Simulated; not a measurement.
# Bi2Sb2O7C, r2SCAN: a self-consistent calculation at fixed positions

Program: an electronic-structure code (development build), plane waves with its own PAW datasets. The cell is a crystal's, with a point defect. It was generated, and needn't be a real material.

## Input

Lengths are in Å, energies in eV and positions fractional. Keys for the starting density, mixing and convergence are left out.

```yaml
crystal:
  lattice:
    - [0.061453, 4.870943, 0.020562]
    - [5.436357, 0.068676, 0.072801]
    - [-1.628852, 2.391032, -5.822505]
  atoms:
    - { symbol: Bi, position: [0.785653, 0.727355, 0.476831] }
    - { symbol: Bi, position: [0.2328, 0.265665, 0.518672] }
    - { symbol: Sb, position: [0.99674, 0.004292, 0.007243] }
    - { symbol: Sb, position: [0.525016, 0.477894, 0.986009] }
    - { symbol: O, position: [0.973417, 0.990378, 0.722429] }
    - { symbol: O, position: [0.215324, 0.52603, 0.304571] }
    - { symbol: O, position: [0.97506, 0.048632, 0.322248] }
    - { symbol: O, position: [0.806113, 0.467597, 0.691945] }
    - { symbol: O, position: [0.354152, 0.172097, 0.855122] }
    - { symbol: O, position: [0.750034, 0.321754, 0.106339] }
    - { symbol: O, position: [0.647523, 0.851977, 0.117122] }
    - { symbol: C, position: [0.253868, 0.713335, 0.888937] }
kpoints:
  mp_grid: { grid: [4, 4, 3], shift: [0.5, 0.0, 0.5] }
magnetization:
  spin_polarized: false
scf:
  occupations: { method: methfessel_paxton, width: 0.0132 }
  lower_state_search: "off"
hamiltonian:
  pseudopotentials: { kind: paw }
  xc: r2scan
basis:
  ecutwfc: 500
```

## Result

- Free energy: -42041.3388 eV per cell, -3503.4449 eV per atom (its zero depends on the PAW datasets)
- Energy extrapolated to zero smearing: -42041.3388 eV per cell
- Valence electrons: 106
- k-points at the start of the run: 24
- Spin: not polarised

Electrons near each atom are the smooth valence density's integral over a sphere (radii in Å: Bi 1.40, Sb 1.40, O 0.95, C 1.06). The spheres may overlap, only waves up to 11 Å⁻¹ are summed, and the values aren't ionic charges.

| Atom | Electrons |
|---|---|
| Bi 1 | 12.70 |
| Bi 2 | 12.74 |
| Sb 3 | 14.69 |
| Sb 4 | 13.94 |
| O 5 | 5.83 |
| O 6 | 5.81 |
| O 7 | 5.78 |
| O 8 | 5.88 |
| O 9 | 5.76 |
| O 10 | 5.92 |
| O 11 | 5.76 |
| C 12 | 3.83 |

Long-wave Fourier components of the smooth valence density, as its integral over the cell times exp(-iG·r), in electrons:

| h k l | d, Å | Re | Im |
|---|---|---|---|
| 0 0 1 | 5.810 | 8.15 | 0.09 |
| 0 1 0 | 5.208 | 0.11 | -5.64 |
| 0 1 -1 | 4.585 | 0.13 | -2.24 |
| 1 0 0 | 4.504 | 10.6 | 5.40 |
| 1 0 1 | 4.479 | -7.44 | 2.92 |
| 1 1 0 | 3.652 | 7.73 | 0.14 |
| 1 -1 1 | 3.558 | 11.6 | -0.40 |
| 0 1 1 | 3.421 | 8.16 | -1.68 |
| 1 1 1 | 3.254 | 36.5 | -2.24 |
| 1 -1 0 | 3.205 | 35.1 | -1.69 |
| 1 0 -1 | 3.043 | -13.1 | 4.22 |
| 1 0 2 | 3.020 | 8.95 | 1.82 |
| 1 1 -1 | 2.952 | 24.3 | -0.40 |
| 0 1 -2 | 2.917 | -0.15 | -0.45 |

This state isn't known to be the ground state.
